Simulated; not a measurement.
# Y2Te2, r2SCAN: a self-consistent calculation at fixed positions

Program: an electronic-structure code (development build), plane waves with its own PAW datasets. The cell is strained, with displaced atoms. It was generated, and needn't be a real material.

## Input

Lengths are in Å, energies in eV and positions fractional. Keys for the starting density, mixing and convergence are left out.

```yaml
crystal:
  lattice:
    - [-3.063637, -0.008423, 3.064997]
    - [3.069112, -0.007203, 3.070473]
    - [0.00122, 6.145558, -0.015625]
  atoms:
    - { symbol: "Y", position: [0.020089, 0.990407, 0.014842] }
    - { symbol: "Y", position: [0.487199, 0.468482, 0.507357] }
    - { symbol: Te, position: [0.95229, 0.004223, 0.486189] }
    - { symbol: Te, position: [0.511446, 0.511753, 0.998743] }
kpoints:
  mp_grid: { grid: [4, 4, 3], shift: [0.0, 0.0, 0.0] }
magnetization:
  spin_polarized: false
scf:
  occupations: { method: fermi_dirac }
  lower_state_search: "off"
hamiltonian:
  pseudopotentials: { kind: paw }
  xc: r2scan
basis:
  ecutwfc: 500
```

## Result

- Free energy: -21714.8862 eV per cell, -5428.7216 eV per atom (its zero depends on the PAW datasets)
- Energy extrapolated to zero smearing: -21714.8325 eV per cell
- Valence electrons: 54
- k-points at the start of the run: 26
- Spin: not polarised

Electrons near each atom are the smooth valence density's integral over a sphere (radii in Å: Y 1.40, Te 1.40). The spheres may overlap, only waves up to 11 Å⁻¹ are summed, and the values aren't ionic charges.

| Atom | Electrons |
|---|---|
| Y 1 | 8.88 |
| Y 2 | 8.88 |
| Te 3 | 14.35 |
| Te 4 | 14.34 |

Long-wave Fourier components of the smooth valence density, as its integral over the cell times exp(-iG·r), in electrons:

| h k l | d, Å | Re | Im |
|---|---|---|---|
| 0 0 1 | 6.146 | 0.02 | -1.52 |
| 0 1 0 | 4.341 | 0.17 | -0.43 |
| 1 0 0 | 4.334 | -0.56 | 2.96 |
| 0 1 -1 | 3.551 | -9.31 | 4.62 |
| 1 0 -1 | 3.548 | -8.94 | -0.84 |
| 0 1 1 | 3.540 | -9.20 | 0.81 |
| 1 0 1 | 3.535 | -8.47 | -4.55 |
| 0 0 2 | 3.073 | 29.6 | 0.30 |
| 1 1 0 | 3.068 | 29.1 | 2.31 |
| 1 -1 0 | 3.066 | 29.2 | 1.44 |
| 1 1 -1 | 2.750 | 0.28 | -4.28 |
| 1 -1 -1 | 2.744 | 0.24 | -2.18 |
| 1 -1 1 | 2.743 | 0.61 | -3.92 |
| 1 1 1 | 2.739 | 0.54 | -6.05 |

This state isn't known to be the ground state.
